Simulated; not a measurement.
# Fe2O2Cl2, r2SCAN0: a self-consistent calculation at fixed positions

Program: an electronic-structure code (development build), plane waves with its own PAW datasets. The cell is strained, with displaced atoms. It was generated, and needn't be a real material.

## Input

Lengths are in Å, energies in eV and positions fractional. Keys for the starting density, mixing and convergence are left out.

```yaml
crystal:
  lattice:
    - [3.703689, 0.012019, 0.02025]
    - [0.010576, 3.244276, -0.027848]
    - [0.04131, -0.064558, 7.676303]
  atoms:
    - { symbol: Fe, position: [0.010035, 0.480207, 0.110846], spin: 4.0 }
    - { symbol: Fe, position: [0.490853, 0.995243, 0.901578], spin: 4.0 }
    - { symbol: O, position: [0.950563, 0.995496, 0.918424] }
    - { symbol: O, position: [0.502262, 0.50746, 0.074379] }
    - { symbol: Cl, position: [0.98174, 0.981316, 0.303939] }
    - { symbol: Cl, position: [0.499503, 0.501424, 0.689531] }
kpoints:
  mp_grid: { grid: [5, 6, 3], shift: [0, 0, 0] }
magnetization:
  spin_polarized: true
scf:
  occupations: { method: fermi_dirac }
hamiltonian:
  pseudopotentials: { kind: paw }
  xc: r2scan0
basis:
  ecutwfc: 500
```

## Result

- Free energy: -12273.9073 eV per cell, -2045.6512 eV per atom (its zero depends on the PAW datasets)
- Energy extrapolated to zero smearing: -12273.9073 eV per cell
- Valence electrons: 58
- k-points at the start of the run: 46
- Spin: collinear
- Total spin moment of the cell: about 10.0 μB

Electrons near each atom are the smooth valence density's integral over a sphere (radii in Å: Fe 1.40, O 0.95, Cl 1.28). The spheres may overlap, only waves up to 11 Å⁻¹ are summed, and the values aren't ionic charges. The spin moments are the program's own, from other spheres that don't overlap.

| Atom | Electrons | Spin moment, μB |
|---|---|---|
| Fe 1 | 16.05 | 3.90 |
| Fe 2 | 16.26 | 3.74 |
| O 3 | 5.88 | 0.41 |
| O 4 | 5.88 | 0.40 |
| Cl 5 | 6.41 | 0.20 |
| Cl 6 | 6.35 | 0.20 |

Long-wave Fourier components of the smooth valence density, as its integral over the cell times exp(-iG·r), in electrons:

| h k l | d, Å | Re | Im |
|---|---|---|---|
| 0 0 1 | 7.675 | 29.2 | -0.71 |
| 0 0 2 | 3.838 | 4.93 | -0.57 |
| 1 0 0 | 3.704 | -0.30 | 0.63 |
| 1 0 1 | 3.350 | -1.04 | -17.3 |
| 1 0 -1 | 3.321 | -0.35 | 17.4 |
| 0 1 0 | 3.244 | 0.06 | -0.23 |
| 0 1 -1 | 3.006 | 1.34 | -11.8 |
| 0 1 1 | 2.970 | -0.02 | 10.5 |
| 1 0 2 | 2.680 | -3.51 | -9.46 |
| 1 0 -2 | 2.651 | -0.79 | 9.74 |
| 0 0 3 | 2.558 | -2.42 | 1.30 |
| 0 1 -2 | 2.498 | 2.71 | -29.2 |
| 0 1 2 | 2.457 | -0.49 | 28.3 |
| 1 1 0 | 2.448 | -7.15 | 0.17 |

This state isn't known to be the ground state. A hybrid can settle in a wrong state on a partly filled d or f shell, so these values are doubtful.
